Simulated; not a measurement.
# RbTiF4, a composed functional: a self-consistent calculation at fixed positions

Program: an electronic-structure code (development build), plane waves with its own PAW datasets. The cell is a known structure type with other elements put in, at an estimated volume. It was generated, and needn't be a real material.

## Input

Lengths are in Å, energies in eV and positions fractional. Keys for the starting density, mixing and convergence are left out.

```yaml
crystal:
  lattice:
    - [3.680643, 0.0, 0.0]
    - [0.0, 3.680643, 0.0]
    - [0.0, 0.0, 6.344094]
  atoms:
    - { symbol: Rb, position: [0.5, 0.5, 0.5] }
    - { symbol: Ti, position: [0.0, 0.0, 0.0] }
    - { symbol: F, position: [0.5, 0.0, 0.0] }
    - { symbol: F, position: [0.0, 0.5, 0.0] }
    - { symbol: F, position: [0.0, 0.0, 0.277] }
    - { symbol: F, position: [0.0, 0.0, 0.723] }
kpoints:
  mp_grid: { grid: [3, 3, 2], shift: [0, 0, 0] }
magnetization:
  spin_polarized: false
scf:
  occupations: { method: fermi_dirac, width: 0.0299 }
hamiltonian:
  pseudopotentials: { kind: paw }
  xc: { preset: r2scan0, exx: 0.118 }
basis:
  ecutwfc: 500
```

## Result

The hybrid ran on the mesh above. Its free energy and density were then corrected to a 5×5×3 mesh, by adding the change that an r2SCAN run showed between the two meshes.

- Free energy: -9027.3125 eV per cell, -1504.5521 eV per atom (its zero depends on the PAW datasets)
- Valence electrons: 49
- k-points at the start of the run: 6
- Spin: not polarised

Electrons near each atom are the smooth valence density's integral over a sphere (radii in Å: Rb 1.40, Ti 1.40, F 0.96). The spheres may overlap, only waves up to 11 Å⁻¹ are summed, and the values aren't ionic charges.

| Atom | Electrons |
|---|---|
| Rb 1 | 7.44 |
| Ti 2 | 13.51 |
| F 3 | 6.90 |
| F 4 | 6.90 |
| F 5 | 6.84 |
| F 6 | 6.84 |

Long-wave Fourier components of the smooth valence density, as its integral over the cell times exp(-iG·r), in electrons:

| h k l | d, Å | Re | Im |
|---|---|---|---|
| 0 0 1 | 6.344 | 14.3 | 0.00 |
| 0 1 0 | 3.681 | 15.2 | 0.00 |
| 1 0 0 | 3.681 | 15.2 | 0.00 |
| 0 1 1 | 3.184 | 10.1 | 0.00 |
| 0 1 -1 | 3.184 | 10.1 | 0.00 |
| 1 0 1 | 3.184 | 10.1 | 0.00 |
| 1 0 -1 | 3.184 | 10.1 | 0.00 |
| 0 0 2 | 3.172 | 12.8 | 0.00 |
| 1 1 0 | 2.603 | 9.82 | 0.00 |
| 1 -1 0 | 2.603 | 9.82 | 0.00 |
| 1 1 1 | 2.408 | -8.18 | 0.00 |
| 1 1 -1 | 2.408 | -8.18 | 0.00 |
| 1 -1 1 | 2.408 | -8.18 | 0.00 |
| 1 -1 -1 | 2.408 | -8.18 | 0.00 |

This state isn't known to be the ground state.
